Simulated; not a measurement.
# NaN4H12, PBE: a self-consistent calculation at fixed positions

Program: an electronic-structure code (development build), plane waves with its own PAW datasets. The system is an isolated atom, molecule or cluster in a periodic box.

## Input

Lengths are in Å, energies in eV and positions fractional. Keys for the starting density, mixing and convergence are left out.

```yaml
crystal:
  lattice:
    - [14.383023, 0.0, 0.0]
    - [0.0, 14.383023, 0.0]
    - [0.0, 0.0, 14.383023]
  atoms:
    - { symbol: Na, position: [0.5, 0.5, 0.5] }
    - { symbol: "N", position: [0.59325625, 0.59325625, 0.59325625] }
    - { symbol: H, position: [0.580985485, 0.580985485, 0.66201721] }
    - { symbol: H, position: [0.66201721, 0.580985485, 0.580985485] }
    - { symbol: H, position: [0.580985485, 0.66201721, 0.580985485] }
    - { symbol: "N", position: [0.59325625, 0.40674375, 0.40674375] }
    - { symbol: H, position: [0.635006635, 0.364993365, 0.44602509] }
    - { symbol: H, position: [0.55397491, 0.364993365, 0.364993365] }
    - { symbol: H, position: [0.635006635, 0.44602509, 0.364993365] }
    - { symbol: "N", position: [0.40674375, 0.59325625, 0.40674375] }
    - { symbol: H, position: [0.364993365, 0.635006635, 0.44602509] }
    - { symbol: H, position: [0.44602509, 0.635006635, 0.364993365] }
    - { symbol: H, position: [0.364993365, 0.55397491, 0.364993365] }
    - { symbol: "N", position: [0.40674375, 0.40674375, 0.59325625] }
    - { symbol: H, position: [0.419014515, 0.419014515, 0.66201721] }
    - { symbol: H, position: [0.33798279, 0.419014515, 0.580985485] }
    - { symbol: H, position: [0.419014515, 0.33798279, 0.580985485] }
kpoints:
  mp_grid: { grid: [1, 1, 1], shift: [0.0, 0.0, 0.0] }
magnetization:
  spin_polarized: true
scf:
  occupations: { method: fermi_dirac }
hamiltonian:
  pseudopotentials: { kind: paw }
  xc: pbe
basis:
  ecutwfc: 420
```

## Result

- Free energy: -3217.4007 eV per cell, -189.2589 eV per atom (its zero depends on the PAW datasets)
- Energy extrapolated to zero smearing: -3217.3307 eV per cell
- Valence electrons: 41
- k-points at the start of the run: 1
- Spin: collinear, with every site's spin moment under 0.01 μB

Electrons near each atom are the smooth valence density's integral over a sphere (radii in Å: Na 1.40, N 1.02, H 0.66). The spheres may overlap, only waves up to 11 Å⁻¹ are summed, and the values aren't ionic charges.

| Atom | Electrons |
|---|---|
| Na 1 | 8.51 |
| N 2 | 5.46 |
| H 3 | 0.95 |
| H 4 | 0.95 |
| H 5 | 0.95 |
| N 6 | 5.46 |
| H 7 | 0.95 |
| H 8 | 0.95 |
| H 9 | 0.95 |
| N 10 | 5.46 |
| H 11 | 0.95 |
| H 12 | 0.95 |
| H 13 | 0.95 |
| N 14 | 5.46 |
| H 15 | 0.95 |
| H 16 | 0.95 |
| H 17 | 0.95 |

Long-wave Fourier components of the smooth valence density, as its integral over the cell times exp(-iG·r), in electrons:

| h k l | d, Å | Re | Im |
|---|---|---|---|
| 0 0 1 | 14.383 | -34.0 | -0.01 |
| 0 1 0 | 14.383 | -34.0 | 0.00 |
| 1 0 0 | 14.383 | -34.0 | 0.00 |
| 0 1 1 | 10.170 | 28.4 | 0.00 |
| 0 1 -1 | 10.170 | 28.4 | 0.00 |
| 1 0 1 | 10.170 | 28.4 | 0.00 |
| 1 0 -1 | 10.170 | 28.4 | 0.00 |
| 1 1 0 | 10.170 | 28.4 | 0.00 |
| 1 -1 0 | 10.170 | 28.5 | 0.00 |
| 1 1 1 | 8.304 | -24.1 | -5.31 |
| 1 1 -1 | 8.304 | -24.1 | 5.31 |
| 1 -1 1 | 8.304 | -24.0 | 5.36 |
| 1 -1 -1 | 8.304 | -24.0 | -5.36 |
| 0 0 2 | 7.191 | 17.8 | 0.03 |

This state isn't known to be the ground state.
